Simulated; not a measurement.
# Ca2C2O6, r2SCAN: a self-consistent calculation at fixed positions

Program: an electronic-structure code (development build), plane waves with its own PAW datasets. The cell matches entry 9014415 of the Crystallography Open Database, at 0.984 times its volume per atom.

## Input

Lengths are in Å, energies in eV and positions fractional. Keys for the starting density, mixing and convergence are left out.

```yaml
crystal:
  lattice:
    - [2.47443733, 1.428616, 5.72667007]
    - [-2.47443733, 1.428616, 5.72667007]
    - [0.0, -2.85723201, 5.72667007]
  atoms:
    - { symbol: Ca, position: [0.0, 0.0, 0.0] }
    - { symbol: Ca, position: [0.5, 0.5, 0.5] }
    - { symbol: C, position: [0.25, 0.25, 0.25] }
    - { symbol: C, position: [0.75, 0.75, 0.75] }
    - { symbol: O, position: [0.51, 0.99, 0.25] }
    - { symbol: O, position: [0.25, 0.51, 0.99] }
    - { symbol: O, position: [0.99, 0.25, 0.51] }
    - { symbol: O, position: [0.49, 0.01, 0.75] }
    - { symbol: O, position: [0.75, 0.49, 0.01] }
    - { symbol: O, position: [0.01, 0.75, 0.49] }
kpoints:
  mp_grid: { grid: [4, 4, 4], shift: [0.0, 0.0, 0.0] }
magnetization:
  spin_polarized: false
scf:
  occupations: { method: fermi_dirac }
  lower_state_search: "off"
hamiltonian:
  pseudopotentials: { kind: paw }
  xc: r2scan
basis:
  ecutwfc: 500
```

## Result

- Free energy: -7566.9037 eV per cell, -756.6904 eV per atom (its zero depends on the PAW datasets)
- Energy extrapolated to zero smearing: -7566.9037 eV per cell
- Valence electrons: 64
- k-points at the start of the run: 13
- Spin: not polarised

Electrons near each atom are the smooth valence density's integral over a sphere (radii in Å: Ca 1.40, C 1.06, O 0.95). The spheres may overlap, only waves up to 11 Å⁻¹ are summed, and the values aren't ionic charges.

| Atom | Electrons |
|---|---|
| Ca 1 | 8.54 |
| Ca 2 | 8.54 |
| C 3 | 5.95 |
| C 4 | 5.95 |
| O 5 | 6.01 |
| O 6 | 6.01 |
| O 7 | 6.01 |
| O 8 | 6.01 |
| O 9 | 6.01 |
| O 10 | 6.01 |

Long-wave Fourier components of the smooth valence density, as its integral over the cell times exp(-iG·r), in electrons:

| h k l | d, Å | Re | Im |
|---|---|---|---|
| 1 0 1 | 3.835 | -0.45 | 0.00 |
| 0 1 1 | 3.835 | -0.45 | 0.00 |
| 1 1 0 | 3.835 | -0.45 | 0.00 |
| 2 1 1 | 3.034 | 23.2 | 0.00 |
| 1 1 2 | 3.034 | 23.2 | 0.00 |
| 1 2 1 | 3.034 | 23.2 | 0.00 |
| 2 2 2 | 2.863 | -19.4 | 0.00 |
| 1 -1 0 | 2.474 | 3.68 | 0.00 |
| 0 1 -1 | 2.474 | 3.68 | 0.00 |
| 1 0 -1 | 2.474 | 3.68 | 0.00 |
| 2 0 1 | 2.272 | -15.2 | 0.00 |
| 0 2 1 | 2.272 | 15.2 | 0.00 |
| 1 0 2 | 2.272 | 15.2 | 0.00 |
| 2 1 0 | 2.272 | 15.2 | 0.00 |

This state isn't known to be the ground state.
